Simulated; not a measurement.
# Ge4Co4Er4, a composed functional: a self-consistent calculation at fixed positions

Program: an electronic-structure code (development build), plane waves with its own PAW datasets. The cell is a known structure type with other elements put in, then strained and with its atoms displaced. It was generated, and needn't be a real material.

## Input

Lengths are in Å, energies in eV and positions fractional. Keys for the starting density, mixing and convergence are left out.

```yaml
crystal:
  lattice:
    - [6.825181, -0.00659, -0.084684]
    - [-0.004172, 4.394618, -0.049913]
    - [-0.088786, -0.082663, 7.270399]
  atoms:
    - { symbol: Ge, position: [0.766747, 0.273018, 0.667405] }
    - { symbol: Ge, position: [0.745865, 0.736085, 0.161736] }
    - { symbol: Ge, position: [0.283618, 0.249999, 0.893094] }
    - { symbol: Ge, position: [0.205864, 0.706889, 0.38061] }
    - { symbol: Co, position: [0.152609, 0.229948, 0.567339] }
    - { symbol: Co, position: [0.35444, 0.770771, 0.062341] }
    - { symbol: Co, position: [0.6264, 0.229927, 0.921153] }
    - { symbol: Co, position: [0.863158, 0.755292, 0.446844] }
    - { symbol: Er, position: [0.024926, 0.262527, 0.165296] }
    - { symbol: Er, position: [0.463643, 0.773951, 0.663027] }
    - { symbol: Er, position: [0.513341, 0.219546, 0.319594] }
    - { symbol: Er, position: [0.974499, 0.759424, 0.81247] }
kpoints:
  mp_grid: { grid: [3, 4, 3], shift: [0.0, 0.0, 0.0] }
magnetization:
  spin_polarized: false
scf:
  occupations: { method: fermi_dirac }
  lower_state_search: standard
hamiltonian:
  pseudopotentials: { kind: paw }
  xc: { exchange: r2scan, correlation: pbesol }
basis:
  ecutwfc: 500
```

## Result

- Free energy: -86210.3956 eV per cell, -7184.1996 eV per atom (its zero depends on the PAW datasets)
- Energy extrapolated to zero smearing: -86209.5859 eV per cell
- Valence electrons: 212
- k-points at the start of the run: 19
- Spin: not polarised

Electrons near each atom are the smooth valence density's integral over a sphere (radii in Å: Ge 1.40, Co 1.39, Er 1.40). The spheres may overlap, only waves up to 11 Å⁻¹ are summed, and the values aren't ionic charges.

| Atom | Electrons |
|---|---|
| Ge 1 | 13.35 |
| Ge 2 | 13.20 |
| Ge 3 | 13.32 |
| Ge 4 | 13.27 |
| Co 5 | 16.56 |
| Co 6 | 16.57 |
| Co 7 | 16.82 |
| Co 8 | 16.73 |
| Er 9 | 20.08 |
| Er 10 | 20.07 |
| Er 11 | 19.99 |
| Er 12 | 20.07 |

Long-wave Fourier components of the smooth valence density, as its integral over the cell times exp(-iG·r), in electrons:

| h k l | d, Å | Re | Im |
|---|---|---|---|
| 0 0 1 | 7.267 | -0.85 | 2.52 |
| 1 0 0 | 6.824 | 0.60 | -4.31 |
| 1 0 -1 | 5.037 | -5.20 | 0.98 |
| 1 0 1 | 4.914 | -8.91 | -1.53 |
| 0 1 0 | 4.394 | 5.98 | -0.08 |
| 0 1 -1 | 3.799 | 3.89 | -12.3 |
| 0 1 1 | 3.723 | -2.37 | -5.26 |
| 1 -1 0 | 3.698 | -5.91 | -7.32 |
| 1 1 0 | 3.690 | -9.71 | 5.46 |
| 0 0 2 | 3.634 | -6.98 | -2.33 |
| 2 0 0 | 3.412 | 9.90 | 5.05 |
| 1 1 -1 | 3.334 | 5.64 | -10.5 |
| 1 -1 1 | 3.304 | -4.23 | -2.18 |
| 1 -1 -1 | 3.288 | -11.6 | 2.96 |

This state isn't known to be the ground state.
